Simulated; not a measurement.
# Bi6P8, a composed functional: a self-consistent calculation at fixed positions

Program: an electronic-structure code (development build), plane waves with its own PAW datasets. The cell is a known structure type with other elements put in, then strained and with its atoms displaced. It was generated, and needn't be a real material.

## Input

Lengths are in Å, energies in eV and positions fractional. Keys for the starting density, mixing and convergence are left out.

```yaml
crystal:
  lattice:
    - [-4.403008, 4.147657, 4.390919]
    - [4.358788, -4.440937, 4.639979]
    - [4.600712, 4.638641, -4.684199]
  atoms:
    - { symbol: Bi, position: [0.20951, 0.600812, 0.370209] }
    - { symbol: Bi, position: [0.371063, 0.275908, 0.638221] }
    - { symbol: Bi, position: [0.748814, 0.872534, 0.119961] }
    - { symbol: Bi, position: [0.109364, 0.745843, 0.885429] }
    - { symbol: Bi, position: [0.592901, 0.362626, 0.232514] }
    - { symbol: Bi, position: [0.889985, 0.118296, 0.757391] }
    - { symbol: P, position: [0.176421, 0.13814, 0.151879] }
    - { symbol: P, position: [0.847931, 0.496312, 0.000313] }
    - { symbol: P, position: [0.502587, 0.999826, 0.344452] }
    - { symbol: P, position: [0.964966, 0.833905, 0.483987] }
    - { symbol: P, position: [0.309625, 0.455845, 0.977013] }
    - { symbol: P, position: [0.656229, 0.640526, 0.650332] }
    - { symbol: P, position: [0.0063, 0.383821, 0.497181] }
    - { symbol: P, position: [0.529417, 0.997427, 0.899193] }
kpoints:
  mp_grid: { grid: [3, 3, 3], shift: [0.0, 0.5, 0.5] }
magnetization:
  spin_polarized: false
scf:
  occupations: { method: fermi_dirac, width: 0.0162 }
  lower_state_search: "off"
hamiltonian:
  pseudopotentials: { kind: paw }
  xc: { exchange: { rpbe: 0.36, slater: 0.64 }, correlation: vwn5 }
basis:
  ecutwfc: 420
```

## Result

- Free energy: -79378.2550 eV per cell, -5669.8754 eV per atom (its zero depends on the PAW datasets)
- Energy extrapolated to zero smearing: -79378.2494 eV per cell
- Valence electrons: 130
- k-points at the start of the run: 14
- Spin: not polarised

Electrons near each atom are the smooth valence density's integral over a sphere (radii in Å: Bi 1.40, P 1.39). The spheres may overlap, only waves up to 11 Å⁻¹ are summed, and the values aren't ionic charges.

| Atom | Electrons |
|---|---|
| Bi 1 | 12.72 |
| Bi 2 | 12.67 |
| Bi 3 | 12.71 |
| Bi 4 | 12.71 |
| Bi 5 | 12.73 |
| Bi 6 | 12.70 |
| P 7 | 4.23 |
| P 8 | 4.17 |
| P 9 | 4.04 |
| P 10 | 4.12 |
| P 11 | 4.24 |
| P 12 | 4.15 |
| P 13 | 4.22 |
| P 14 | 4.19 |

Long-wave Fourier components of the smooth valence density, as its integral over the cell times exp(-iG·r), in electrons:

| h k l | d, Å | Re | Im |
|---|---|---|---|
| 0 1 -1 | 6.501 | 3.90 | 0.85 |
| 0 0 1 | 6.406 | 4.81 | -0.68 |
| 1 0 -1 | 6.377 | -1.13 | -0.77 |
| 0 1 0 | 6.329 | -3.45 | -1.72 |
| 1 -1 0 | 6.130 | 4.41 | -0.49 |
| 1 0 0 | 6.089 | 3.64 | -0.93 |
| 1 1 -1 | 4.508 | -1.86 | -3.60 |
| 1 -1 -1 | 4.476 | 2.25 | -5.79 |
| 1 -1 1 | 4.383 | -2.54 | 2.25 |
| 1 1 -2 | 3.783 | -11.4 | -17.7 |
| 1 0 -2 | 3.755 | -10.3 | -23.9 |
| 0 1 -2 | 3.751 | 13.1 | 23.1 |
| 0 2 -1 | 3.704 | -14.0 | 21.1 |
| 0 1 1 | 3.651 | 14.6 | 18.8 |

This state isn't known to be the ground state.
